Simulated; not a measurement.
# RbBr, PBE: a self-consistent calculation at fixed positions

Program: an electronic-structure code (development build), plane waves with its own PAW datasets. The cell is a known structure type with other elements put in, then strained and with its atoms displaced. It was generated, and needn't be a real material.

## Input

Lengths are in Å, energies in eV and positions fractional. Keys for the starting density, mixing and convergence are left out.

```yaml
crystal:
  lattice:
    - [3.909119, 0.034219, 0.057674]
    - [0.034219, 3.712693, 0.058865]
    - [0.057674, 0.058865, 3.930034]
  atoms:
    - { symbol: Rb, position: [0.992276, 0.95602, 0.012648] }
    - { symbol: Br, position: [0.459649, 0.556242, 0.469243] }
kpoints:
  mp_grid: { grid: [5, 5, 5], shift: [0.5, 0.0, 0.0] }
magnetization:
  spin_polarized: false
scf:
  occupations: { method: fermi_dirac }
  lower_state_search: "off"
hamiltonian:
  pseudopotentials: { kind: paw }
  xc: pbe
basis:
  ecutwfc: 420
```

## Result

- Free energy: -6053.4264 eV per cell, -3026.7132 eV per atom (its zero depends on the PAW datasets)
- Energy extrapolated to zero smearing: -6053.4264 eV per cell
- Valence electrons: 16
- k-points at the start of the run: 63
- Spin: not polarised

Electrons near each atom are the smooth valence density's integral over a sphere (radii in Å: Rb 1.40, Br 1.40). The spheres may overlap, only waves up to 11 Å⁻¹ are summed, and the values aren't ionic charges.

| Atom | Electrons |
|---|---|
| Rb 1 | 7.53 |
| Br 2 | 6.19 |

Long-wave Fourier components of the smooth valence density, as its integral over the cell times exp(-iG·r), in electrons:

| h k l | d, Å | Re | Im |
|---|---|---|---|
| 0 0 1 | 3.927 | 1.26 | -1.27 |
| 1 0 0 | 3.907 | 1.32 | -0.81 |
| 0 1 0 | 3.711 | 1.27 | 2.84 |
| 1 0 1 | 2.811 | 6.11 | 1.00 |
| 0 1 1 | 2.739 | 5.98 | 0.33 |
| 1 0 -1 | 2.731 | 6.00 | 0.61 |
| 1 1 0 | 2.714 | 5.78 | 0.92 |
| 1 -1 0 | 2.668 | 5.28 | 0.50 |
| 0 1 -1 | 2.657 | 5.18 | 0.04 |
| 1 1 1 | 2.279 | 1.19 | 0.51 |
| 1 -1 -1 | 2.209 | 1.33 | -0.84 |
| 1 -1 1 | 2.205 | 1.52 | -1.59 |
| 1 1 -1 | 2.190 | 1.11 | 1.28 |
| 0 0 2 | 1.964 | 2.30 | -0.01 |

This state isn't known to be the ground state.
